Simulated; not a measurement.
# Ba3Er4O9, r2SCAN: a self-consistent calculation at fixed positions

Program: an electronic-structure code (development build), plane waves with its own PAW datasets. The cell is strained, with displaced atoms. It was generated, and needn't be a real material.

## Input

Lengths are in Å, energies in eV and positions fractional. Keys for the starting density, mixing and convergence are left out.

```yaml
crystal:
  lattice:
    - [2.961341, 5.156222, 0.031579]
    - [-2.999157, 5.178055, 0.021645]
    - [0.026249, -3.40255, 8.107632]
  atoms:
    - { symbol: Ba, position: [0.000496, 0.982286, 0.992027] }
    - { symbol: Ba, position: [0.178093, 0.161789, 0.487954] }
    - { symbol: Ba, position: [0.568565, 0.560753, 0.726613] }
    - { symbol: Er, position: [0.442764, 0.427283, 0.292359] }
    - { symbol: Er, position: [0.871723, 0.874488, 0.599222] }
    - { symbol: Er, position: [0.735057, 0.729337, 0.234795] }
    - { symbol: Er, position: [0.293704, 0.304584, 0.896116] }
    - { symbol: O, position: [0.138037, 0.030394, 0.75782] }
    - { symbol: O, position: [0.582035, 0.143185, 0.733985] }
    - { symbol: O, position: [0.000952, 0.606358, 0.747648] }
    - { symbol: O, position: [0.117449, 0.571656, 0.407706] }
    - { symbol: O, position: [0.738222, 0.121764, 0.418382] }
    - { symbol: O, position: [0.566731, 0.715656, 0.406107] }
    - { symbol: O, position: [0.020921, 0.445371, 0.075377] }
    - { symbol: O, position: [0.598183, 0.04756, 0.082172] }
    - { symbol: O, position: [0.454238, 0.606603, 0.092961] }
kpoints:
  mp_grid: { grid: [4, 4, 3], shift: [0.5, 0.5, 0.5] }
magnetization:
  spin_polarized: false
scf:
  occupations: { method: fermi_dirac }
hamiltonian:
  pseudopotentials: { kind: paw }
  xc: r2scan
basis:
  ecutwfc: 500
```

## Result

- Free energy: -71423.0056 eV per cell, -4463.9378 eV per atom (its zero depends on the PAW datasets)
- Energy extrapolated to zero smearing: -71422.3139 eV per cell
- Valence electrons: 172
- k-points at the start of the run: 24
- Spin: not polarised

Electrons near each atom are the smooth valence density's integral over a sphere (radii in Å: Ba 1.40, Er 1.40, O 0.95). The spheres may overlap, only waves up to 11 Å⁻¹ are summed, and the values aren't ionic charges.

| Atom | Electrons |
|---|---|
| Ba 1 | 7.49 |
| Ba 2 | 7.46 |
| Ba 3 | 7.40 |
| Er 4 | 20.34 |
| Er 5 | 20.52 |
| Er 6 | 20.40 |
| Er 7 | 20.24 |
| O 8 | 5.78 |
| O 9 | 5.80 |
| O 10 | 5.77 |
| O 11 | 5.77 |
| O 12 | 5.76 |
| O 13 | 5.81 |
| O 14 | 5.67 |
| O 15 | 5.67 |
| O 16 | 5.74 |

Long-wave Fourier components of the smooth valence density, as its integral over the cell times exp(-iG·r), in electrons:

| h k l | d, Å | Re | Im |
|---|---|---|---|
| 0 0 1 | 8.125 | -4.93 | -8.21 |
| 0 1 0 | 5.069 | -10.1 | 5.47 |
| 1 0 0 | 5.044 | -9.12 | 7.78 |
| 1 1 -1 | 5.044 | -5.17 | -7.06 |
| 1 1 0 | 4.775 | -19.1 | 38.0 |
| 0 1 -1 | 4.763 | -24.3 | -41.8 |
| 1 0 -1 | 4.728 | -22.8 | -43.7 |
| 0 0 2 | 4.062 | -16.7 | 5.22 |
| 0 1 1 | 3.951 | 5.14 | 6.38 |
| 1 0 1 | 3.948 | 7.75 | 5.38 |
| 1 1 -2 | 3.921 | 3.18 | 1.47 |
| 1 1 1 | 3.564 | -17.0 | -8.00 |
| 0 1 -2 | 3.546 | -7.65 | 6.83 |
| 1 0 -2 | 3.525 | -9.57 | 3.28 |

This state isn't known to be the ground state.
